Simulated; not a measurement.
# O8TaRb3, a composed functional: a self-consistent calculation at fixed positions

Program: an electronic-structure code (development build), plane waves with its own PAW datasets. The cell is a slab in vacuum. It was generated, and needn't be a real material.

## Input

Lengths are in Å, energies in eV and positions fractional. Keys for the starting density, mixing and convergence are left out.

```yaml
crystal:
  lattice:
    - [6.299424, 0.0, 0.0]
    - [-1.137982, -6.207282, 0.0]
    - [0.0, 0.0, 21.18150519]
  atoms:
    - { symbol: O, position: [0.886015, 0.892401, 0.59870652] }
    - { symbol: O, position: [0.61734, 0.335757, 0.53095479] }
    - { symbol: O, position: [0.874966, 0.877962, 0.47495293] }
    - { symbol: O, position: [0.344541, 0.62135, 0.54107268] }
    - { symbol: Ta, position: [0.692752, 0.684909, 0.53242373] }
    - { symbol: Rb, position: [0.184177, 0.174937, 0.53081057] }
    - { symbol: O, position: [0.239503, 0.23791, 0.40129348] }
    - { symbol: O, position: [0.84658, 0.402681, 0.53372111] }
    - { symbol: O, position: [0.729304, 0.747353, 0.43304146] }
    - { symbol: O, position: [0.427537, 0.844994, 0.5298706] }
    - { symbol: Rb, position: [0.171892, 0.680253, 0.41703807] }
    - { symbol: Rb, position: [0.677993, 0.179441, 0.41821631] }
kpoints:
  mp_grid: { grid: [3, 3, 1], shift: [0.5, 0.5, 0.0] }
magnetization:
  spin_polarized: false
scf:
  occupations: { method: fermi_dirac }
  lower_state_search: "off"
hamiltonian:
  pseudopotentials: { kind: paw }
  xc: { exchange: { rpw86: 0.25, pbe: 0.75 }, correlation: lda }
efield:
  axis: 3
  dipole_correction: true
basis:
  ecutwfc: 420
```

## Result

- Free energy: -24598.0968 eV per cell, -2049.8414 eV per atom (its zero depends on the PAW datasets)
- Energy extrapolated to zero smearing: -24597.8531 eV per cell
- Valence electrons: 88
- k-points at the start of the run: 5
- Spin: not polarised

Electrons near each atom are the smooth valence density's integral over a sphere (radii in Å: O 0.95, Ta 1.40, Rb 1.40). The spheres may overlap, only waves up to 11 Å⁻¹ are summed, and the values aren't ionic charges.

| Atom | Electrons |
|---|---|
| O 1 | 5.42 |
| O 2 | 5.70 |
| O 3 | 5.83 |
| O 4 | 5.68 |
| Ta 5 | 11.31 |
| Rb 6 | 7.50 |
| O 7 | 5.35 |
| O 8 | 5.68 |
| O 9 | 5.73 |
| O 10 | 5.70 |
| Rb 11 | 7.47 |
| Rb 12 | 7.49 |

Long-wave Fourier components of the smooth valence density, as the integral over the cell of the density times exp(-iG·r), in electrons:

| h k l | d, Å | Re | Im |
|---|---|---|---|
| 0 0 1 | 21.181 | -80.8 | -2.65 |
| 0 0 2 | 10.591 | 61.9 | 2.82 |
| 0 0 3 | 7.061 | -37.3 | 0.74 |
| 0 1 0 | 6.207 | -0.22 | 10.9 |
| 1 0 0 | 6.196 | -1.63 | 12.1 |
| 0 1 1 | 5.957 | -2.58 | -10.9 |
| 0 1 -1 | 5.957 | 4.47 | -10.2 |
| 1 0 1 | 5.947 | -1.13 | -11.9 |
| 1 0 -1 | 5.947 | 5.78 | -11.6 |
| 0 1 2 | 5.355 | 2.47 | 11.0 |
| 0 1 -2 | 5.355 | -7.88 | 8.01 |
| 1 0 2 | 5.348 | 0.97 | 11.9 |
| 1 0 -2 | 5.348 | -9.05 | 9.79 |
| 0 0 4 | 5.295 | 14.3 | -7.56 |

This state isn't known to be the ground state.
